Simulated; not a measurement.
# O6Cr2, r2SCAN with spin-orbit coupling: a self-consistent calculation at fixed positions

Program: an electronic-structure code (development build), plane waves with its own PAW datasets. The cell is strained, with displaced atoms. It was generated, and needn't be a real material.

## Input

Lengths are in Å, energies in eV and positions fractional. Keys for the starting density, mixing and convergence are left out.

```yaml
crystal:
  lattice:
    - [2.41210487, 4.28186149, 0.02811799]
    - [2.30875685, -4.22402186, 0.05029246]
    - [-0.09403032, 0.01488232, -5.60652262]
  atoms:
    - { symbol: O, position: [0.1294794, 0.43424997, 0.75548718] }
    - { symbol: O, position: [0.4452303, 0.11828402, 0.24422664] }
    - { symbol: Cr, position: [0.88857868, 0.09084549, 0.74472688], spin: 3, spin_axis: [-0.01677, 0.00265, -0.99986] }
    - { symbol: Cr, position: [0.07981782, 0.89234554, 0.24203804], spin: 3, spin_axis: [-0.01677, 0.00265, -0.99986] }
    - { symbol: O, position: [0.86966874, 0.88197585, 0.01133233] }
    - { symbol: O, position: [0.87774965, 0.87837983, 0.50578264] }
    - { symbol: O, position: [0.65468249, 0.21244546, 0.74887231] }
    - { symbol: O, position: [0.2046085, 0.66422517, 0.23985638] }
kpoints:
  mp_grid: { grid: [4, 5, 3], shift: [0.5, 0.0, 0.0] }
magnetization:
  noncollinear: true
  spin_orbit: true
scf:
  occupations: { method: fermi_dirac, width: 0.0308 }
hamiltonian:
  pseudopotentials: { kind: paw_fr }
  xc: r2scan
basis:
  ecutwfc: 500
```

## Result

- Free energy: -10166.9898 eV per cell, -1270.8737 eV per atom (its zero depends on the PAW datasets)
- Energy extrapolated to zero smearing: -10166.9898 eV per cell
- Valence electrons: 64
- k-points at the start of the run: 60
- Spin: spinor wavefunctions, with every site's spin moment under 0.01 μB

Electrons near each atom are the smooth valence density's integral over a sphere (radii in Å: O 0.95, Cr 1.40). The spheres may overlap, only waves up to 11 Å⁻¹ are summed, and the values aren't ionic charges.

| Atom | Electrons |
|---|---|
| O 1 | 5.98 |
| O 2 | 5.79 |
| Cr 3 | 17.76 |
| Cr 4 | 17.51 |
| O 5 | 5.86 |
| O 6 | 5.85 |
| O 7 | 5.77 |
| O 8 | 5.82 |

Long-wave Fourier components of the smooth valence density, as the integral over the cell of the density times exp(-iG·r), in electrons:

| h k l | d, Å | Re | Im |
|---|---|---|---|
| 0 0 1 | 5.604 | 0.89 | -0.20 |
| 1 -1 0 | 4.252 | 3.75 | 0.47 |
| 1 0 0 | 4.169 | 22.1 | 3.02 |
| 0 1 0 | 4.083 | 22.5 | 1.81 |
| 1 -1 1 | 3.397 | -24.5 | -0.63 |
| 1 0 -1 | 3.389 | 17.6 | -3.28 |
| 1 -1 -1 | 3.378 | 23.8 | -0.05 |
| 0 1 -1 | 3.351 | -18.8 | 4.23 |
| 1 0 1 | 3.303 | -17.2 | 1.72 |
| 0 1 1 | 3.251 | 18.5 | -3.20 |
| 0 0 2 | 2.802 | -25.8 | -3.04 |
| 2 -1 0 | 2.457 | 6.21 | 13.7 |
| 1 -2 0 | 2.404 | 5.04 | -13.1 |
| 1 1 0 | 2.359 | 13.6 | 17.9 |

This state isn't known to be the ground state.
